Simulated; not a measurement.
# Si2Mo10B4, PBEsol: a self-consistent calculation at fixed positions

Program: an electronic-structure code (development build), plane waves with its own PAW datasets. The cell is strained, with displaced atoms. It was generated, and needn't be a real material.

## Input

Lengths are in Å, energies in eV and positions fractional. Keys for the starting density, mixing and convergence are left out.

```yaml
crystal:
  lattice:
    - [0.06342, 6.011205, -0.001559]
    - [6.037435, 0.06342, -0.042465]
    - [3.089382, 3.038743, -5.597675]
  atoms:
    - { symbol: Si, position: [0.210592, 0.234431, 0.541049] }
    - { symbol: Si, position: [0.770058, 0.783312, 0.500287] }
    - { symbol: Mo, position: [0.830793, 0.304595, 0.723491] }
    - { symbol: Mo, position: [0.304873, 0.468219, 0.702485] }
    - { symbol: Mo, position: [0.497313, 0.96777, 0.701449] }
    - { symbol: Mo, position: [0.96455, 0.77139, 0.734662] }
    - { symbol: Mo, position: [0.744808, 0.536114, 0.234703] }
    - { symbol: Mo, position: [0.20346, 0.654736, 0.315835] }
    - { symbol: Mo, position: [0.020206, 0.24149, 0.29138] }
    - { symbol: Mo, position: [0.53405, 0.02847, 0.260046] }
    - { symbol: Mo, position: [0.948057, 0.000797, 0.014129] }
    - { symbol: Mo, position: [0.465373, 0.455975, 0.048402] }
    - { symbol: B, position: [0.887075, 0.351361, 0.000695] }
    - { symbol: B, position: [0.378647, 0.141481, 0.985994] }
    - { symbol: B, position: [0.131686, 0.61877, 0.023311] }
    - { symbol: B, position: [0.619417, 0.858055, 0.020268] }
kpoints:
  mp_grid: { grid: [4, 4, 3], shift: [0.0, 0.5, 0.5] }
magnetization:
  spin_polarized: false
scf:
  occupations: { method: fermi_dirac }
  lower_state_search: "off"
hamiltonian:
  pseudopotentials: { kind: paw }
  xc: pbesol
basis:
  ecutwfc: 420
```

## Result

- Free energy: -50829.4306 eV per cell, -3176.8394 eV per atom (its zero depends on the PAW datasets)
- Energy extrapolated to zero smearing: -50829.2892 eV per cell
- Valence electrons: 160
- k-points at the start of the run: 24
- Spin: not polarised

Electrons near each atom are the smooth valence density's integral over a sphere (radii in Å: Si 1.40, Mo 1.40, B 1.15). The spheres may overlap, only waves up to 11 Å⁻¹ are summed, and the values aren't ionic charges.

| Atom | Electrons |
|---|---|
| Si 1 | 4.54 |
| Si 2 | 4.09 |
| Mo 3 | 13.21 |
| Mo 4 | 12.86 |
| Mo 5 | 12.77 |
| Mo 6 | 12.93 |
| Mo 7 | 13.25 |
| Mo 8 | 13.03 |
| Mo 9 | 13.26 |
| Mo 10 | 13.16 |
| Mo 11 | 13.47 |
| Mo 12 | 13.29 |
| B 13 | 3.33 |
| B 14 | 2.88 |
| B 15 | 3.27 |
| B 16 | 3.17 |

Long-wave Fourier components of the smooth valence density, as its integral over the cell times exp(-iG·r), in electrons:

| h k l | d, Å | Re | Im |
|---|---|---|---|
| 0 0 1 | 5.575 | 9.42 | -4.08 |
| 0 1 1 | 5.340 | -1.20 | 2.25 |
| 1 0 1 | 5.291 | -1.04 | 9.93 |
| 1 0 0 | 5.290 | 5.18 | 4.07 |
| 0 1 0 | 5.277 | -6.97 | -4.37 |
| 1 1 1 | 4.304 | 1.41 | 3.94 |
| 1 -1 0 | 4.215 | -6.38 | 10.3 |
| 1 1 2 | 3.424 | 20.2 | 6.90 |
| 1 1 0 | 3.390 | 2.66 | 8.62 |
| 1 -1 -1 | 3.378 | 15.6 | -4.33 |
| 1 -1 1 | 3.347 | 17.6 | -3.12 |
| 0 1 2 | 3.185 | 3.67 | 2.76 |
| 1 0 2 | 3.162 | 3.41 | 6.69 |
| 1 0 -1 | 3.161 | -1.52 | 4.48 |

This state isn't known to be the ground state.
